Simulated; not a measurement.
# Mg2LaAg3, PBEsol: a self-consistent calculation at fixed positions

Program: an electronic-structure code (development build), plane waves with its own PAW datasets. The cell is a known structure type with other elements put in, at an estimated volume. It was generated, and needn't be a real material.

## Input

Lengths are in Å, energies in eV and positions fractional. Keys for the starting density, mixing and convergence are left out.

```yaml
crystal:
  lattice:
    - [2.813128, 4.87248, 0.0]
    - [-2.813128, 4.87248, 0.0]
    - [0.0, 0.0, 4.570765]
  atoms:
    - { symbol: Mg, position: [0.3333, 0.3334, 0.0] }
    - { symbol: Mg, position: [0.6666, 0.6667, 0.0] }
    - { symbol: La, position: [0.0, 0.0, 0.0] }
    - { symbol: Ag, position: [0.5, 0.5, 0.5] }
    - { symbol: Ag, position: [0.5, 0.0, 0.5] }
    - { symbol: Ag, position: [0.0, 0.5, 0.5] }
kpoints:
  mp_grid: { grid: [4, 4, 4], shift: [0.0, 0.0, 0.0] }
magnetization:
  spin_polarized: false
scf:
  occupations: { method: fermi_dirac }
  lower_state_search: "off"
hamiltonian:
  pseudopotentials: { kind: paw }
  xc: pbesol
basis:
  ecutwfc: 420
```

## Result

- Free energy: -32553.2919 eV per cell, -5425.5486 eV per atom (its zero depends on the PAW datasets)
- Energy extrapolated to zero smearing: -32553.2477 eV per cell
- Valence electrons: 88
- k-points at the start of the run: 21
- Spin: not polarised

Electrons near each atom are the smooth valence density's integral over a sphere (radii in Å: Mg 1.40, La 1.40, Ag 1.40). The spheres may overlap, only waves up to 11 Å⁻¹ are summed, and the values aren't ionic charges.

| Atom | Electrons |
|---|---|
| Mg 1 | 9.13 |
| Mg 2 | 9.13 |
| La 3 | 8.17 |
| Ag 4 | 18.17 |
| Ag 5 | 18.17 |
| Ag 6 | 18.17 |

Long-wave Fourier components of the smooth valence density, as its integral over the cell times exp(-iG·r), in electrons:

| h k l | d, Å | Re | Im |
|---|---|---|---|
| 0 1 0 | 4.872 | -17.5 | 0.00 |
| 1 0 0 | 4.872 | -17.5 | 0.00 |
| 1 1 0 | 4.872 | -17.5 | 0.00 |
| 0 0 1 | 4.571 | -23.9 | 0.00 |
| 0 1 1 | 3.334 | 10.8 | 0.00 |
| 0 1 -1 | 3.334 | 10.8 | 0.00 |
| 1 0 1 | 3.334 | 10.8 | 0.00 |
| 1 0 -1 | 3.334 | 10.8 | 0.00 |
| 1 1 1 | 3.334 | 10.8 | 0.00 |
| 1 1 -1 | 3.334 | 10.8 | 0.00 |
| 1 -1 0 | 2.813 | 5.21 | 0.01 |
| 1 2 0 | 2.813 | 5.21 | 0.00 |
| 2 1 0 | 2.813 | 5.21 | 0.00 |
| 0 2 0 | 2.436 | 27.7 | 0.00 |

This state isn't known to be the ground state.
